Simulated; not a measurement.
# Fe6, r2SCAN: a self-consistent calculation at fixed positions

Program: an electronic-structure code (development build), plane waves with its own PAW datasets. The cell is a known structure type with other elements put in, then strained and with its atoms displaced. It was generated, and needn't be a real material.

## Input

Lengths are in Å, energies in eV and positions fractional. Keys for the starting density, mixing and convergence are left out.

```yaml
crystal:
  lattice:
    - [0.03194, 3.211062, 3.22679]
    - [3.287511, -0.002915, 3.261645]
    - [3.283782, 3.242188, 0.000814]
  atoms:
    - { symbol: Fe, position: [0.972738, 0.995899, 0.011326] }
    - { symbol: Fe, position: [0.25305, 0.230386, 0.268489] }
    - { symbol: Fe, position: [0.639225, 0.608342, 0.626999] }
    - { symbol: Fe, position: [0.119673, 0.614165, 0.619864] }
    - { symbol: Fe, position: [0.616679, 0.64727, 0.123325] }
    - { symbol: Fe, position: [0.631632, 0.138429, 0.621205] }
kpoints:
  mp_grid: { grid: [5, 5, 5], shift: [0.0, 0.0, 0.0] }
magnetization:
  spin_polarized: false
scf:
  occupations: { method: tetrahedron }
  lower_state_search: "off"
hamiltonian:
  pseudopotentials: { kind: paw }
  xc: r2scan
basis:
  ecutwfc: 500
```

## Result

- Free energy: -26908.3974 eV per cell, -4484.7329 eV per atom (its zero depends on the PAW datasets)
- Valence electrons: 96
- k-points at the start of the run: 63
- Spin: not polarised

Electrons near each atom are the smooth valence density's integral over a sphere (radii in Å: Fe 1.40). The spheres may overlap, only waves up to 11 Å⁻¹ are summed, and the values aren't ionic charges.

| Atom | Electrons |
|---|---|
| Fe 1 | 15.68 |
| Fe 2 | 15.67 |
| Fe 3 | 16.45 |
| Fe 4 | 16.43 |
| Fe 5 | 16.38 |
| Fe 6 | 16.42 |

Long-wave Fourier components of the smooth valence density, as its integral over the cell times exp(-iG·r), in electrons:

| h k l | d, Å | Re | Im |
|---|---|---|---|
| 0 1 0 | 3.765 | -4.66 | 4.54 |
| 1 1 1 | 3.760 | -5.54 | -3.09 |
| 0 0 1 | 3.760 | -7.11 | 4.16 |
| 1 0 0 | 3.712 | -4.64 | 8.41 |
| 0 1 1 | 3.269 | 4.59 | -0.64 |
| 1 1 0 | 3.244 | -0.74 | 0.99 |
| 1 0 1 | 3.228 | -2.92 | 2.83 |
| 1 2 1 | 2.315 | 18.7 | 3.12 |
| 1 1 2 | 2.307 | 18.8 | 0.86 |
| 0 1 -1 | 2.300 | 18.8 | 7.09 |
| 1 0 -1 | 2.290 | 18.6 | 1.44 |
| 1 -1 0 | 2.287 | 18.3 | -0.08 |
| 2 1 1 | 2.276 | 18.4 | 0.12 |
| 1 2 2 | 1.977 | 16.8 | -22.1 |

This state isn't known to be the ground state.
